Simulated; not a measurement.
# SrSe, a composed functional: a self-consistent calculation at fixed positions

Program: an electronic-structure code (development build), plane waves with its own PAW datasets. The cell is a known structure type with other elements put in, at an estimated volume. It was generated, and needn't be a real material.

## Input

Lengths are in Å, energies in eV and positions fractional. Keys for the starting density, mixing and convergence are left out.

```yaml
crystal:
  lattice:
    - [0.0, 3.176298, 3.176298]
    - [3.176298, 0.0, 3.176298]
    - [3.176298, 3.176298, 0.0]
  atoms:
    - { symbol: Sr, position: [0.5, 0.5, 0.5] }
    - { symbol: Se, position: [0.0, 0.0, 0.0] }
kpoints:
  mp_grid: { grid: [3, 3, 3], shift: [0, 0, 0] }
magnetization:
  spin_polarized: false
scf:
  occupations: { method: fermi_dirac }
hamiltonian:
  pseudopotentials: { kind: paw }
  xc:
    exchange: pbe
    correlation: pbe
    exx: { coeff: 0.283, omega: 0.164 }
basis:
  ecutwfc: 420
```

## Result

The hybrid ran on the mesh above. Its free energy and density were then corrected to a 5×5×5 mesh, by adding the change that a PBE run showed between the two meshes.

- Free energy: -9022.3933 eV per cell, -4511.1966 eV per atom (its zero depends on the PAW datasets)
- Valence electrons: 26
- k-points at the start of the run: 4
- Spin: not polarised

Electrons near each atom are the smooth valence density's integral over a sphere (radii in Å: Sr 1.40, Se 1.40). The spheres may overlap, only waves up to 11 Å⁻¹ are summed, and the values aren't ionic charges.

| Atom | Electrons |
|---|---|
| Sr 1 | 7.99 |
| Se 2 | 15.11 |

Long-wave Fourier components of the smooth valence density, as its integral over the cell times exp(-iG·r), in electrons:

| h k l | d, Å | Re | Im |
|---|---|---|---|
| 0 1 0 | 3.668 | 6.68 | 0.00 |
| 1 0 0 | 3.668 | 6.68 | 0.00 |
| 0 0 1 | 3.668 | 6.68 | 0.00 |
| 1 1 1 | 3.668 | 6.68 | 0.00 |
| 1 1 0 | 3.176 | 16.3 | 0.00 |
| 0 1 1 | 3.176 | 16.3 | 0.00 |
| 1 0 1 | 3.176 | 16.3 | 0.00 |
| 1 -1 0 | 2.246 | 11.6 | 0.00 |
| 0 1 -1 | 2.246 | 11.6 | 0.00 |
| 1 0 -1 | 2.246 | 11.6 | 0.00 |
| 1 2 1 | 2.246 | 11.6 | 0.00 |
| 2 1 1 | 2.246 | 11.6 | 0.00 |
| 1 1 2 | 2.246 | 11.6 | 0.00 |
| 1 2 0 | 1.915 | 5.26 | 0.00 |

This state isn't known to be the ground state.
